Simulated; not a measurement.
# PbOSr3, r2SCAN: a self-consistent calculation at fixed positions

Program: an electronic-structure code (development build), plane waves with its own PAW datasets. The cell is strained, with displaced atoms. It was generated, and needn't be a real material.

## Input

Lengths are in Å, energies in eV and positions fractional. Keys for the starting density, mixing and convergence are left out.

```yaml
crystal:
  lattice:
    - [5.189478, 0.087429, -0.04881]
    - [0.087429, 5.015116, 0.064761]
    - [-0.04881, 0.064761, 5.09144]
  atoms:
    - { symbol: Pb, position: [0.01011, 0.993415, 0.015223] }
    - { symbol: O, position: [0.495691, 0.510623, 0.503225] }
    - { symbol: Sr, position: [0.995496, 0.509913, 0.500124] }
    - { symbol: Sr, position: [0.482203, 0.991684, 0.502977] }
    - { symbol: Sr, position: [0.491536, 0.494128, 0.009678] }
kpoints:
  mp_grid: { grid: [4, 4, 4], shift: [0.5, 0.0, 0.0] }
magnetization:
  spin_polarized: false
scf:
  occupations: { method: fermi_dirac }
  lower_state_search: "off"
hamiltonian:
  pseudopotentials: { kind: paw }
  xc: r2scan
basis:
  ecutwfc: 500
```

## Result

- Free energy: -23160.3643 eV per cell, -4632.0729 eV per atom (its zero depends on the PAW datasets)
- Energy extrapolated to zero smearing: -23160.3615 eV per cell
- Valence electrons: 50
- k-points at the start of the run: 32
- Spin: not polarised

Electrons near each atom are the smooth valence density's integral over a sphere (radii in Å: Pb 1.40, O 0.95, Sr 1.40). The spheres may overlap, only waves up to 11 Å⁻¹ are summed, and the values aren't ionic charges.

| Atom | Electrons |
|---|---|
| Pb 1 | 12.20 |
| O 2 | 5.68 |
| Sr 3 | 8.07 |
| Sr 4 | 8.11 |
| Sr 5 | 8.09 |

Long-wave Fourier components of the smooth valence density, as the integral over the cell of the density times exp(-iG·r), in electrons:

| h k l | d, Å | Re | Im |
|---|---|---|---|
| 1 0 0 | 5.186 | -1.50 | -1.87 |
| 0 0 1 | 5.090 | -1.59 | -1.26 |
| 0 1 0 | 5.012 | -1.51 | 1.39 |
| 1 0 -1 | 3.669 | 8.57 | 0.46 |
| 1 1 0 | 3.668 | 8.63 | -0.64 |
| 0 1 1 | 3.619 | 8.47 | -1.34 |
| 1 0 1 | 3.597 | 8.32 | -0.98 |
| 1 -1 0 | 3.543 | 8.32 | -1.18 |
| 0 1 -1 | 3.525 | 8.27 | -0.29 |
| 1 1 1 | 2.983 | 16.5 | 0.04 |
| 1 1 -1 | 2.968 | 16.3 | 2.01 |
| 1 -1 -1 | 2.952 | 16.3 | 0.53 |
| 1 -1 1 | 2.865 | 15.5 | -1.37 |
| 2 0 0 | 2.593 | 21.7 | 0.90 |

This state isn't known to be the ground state.
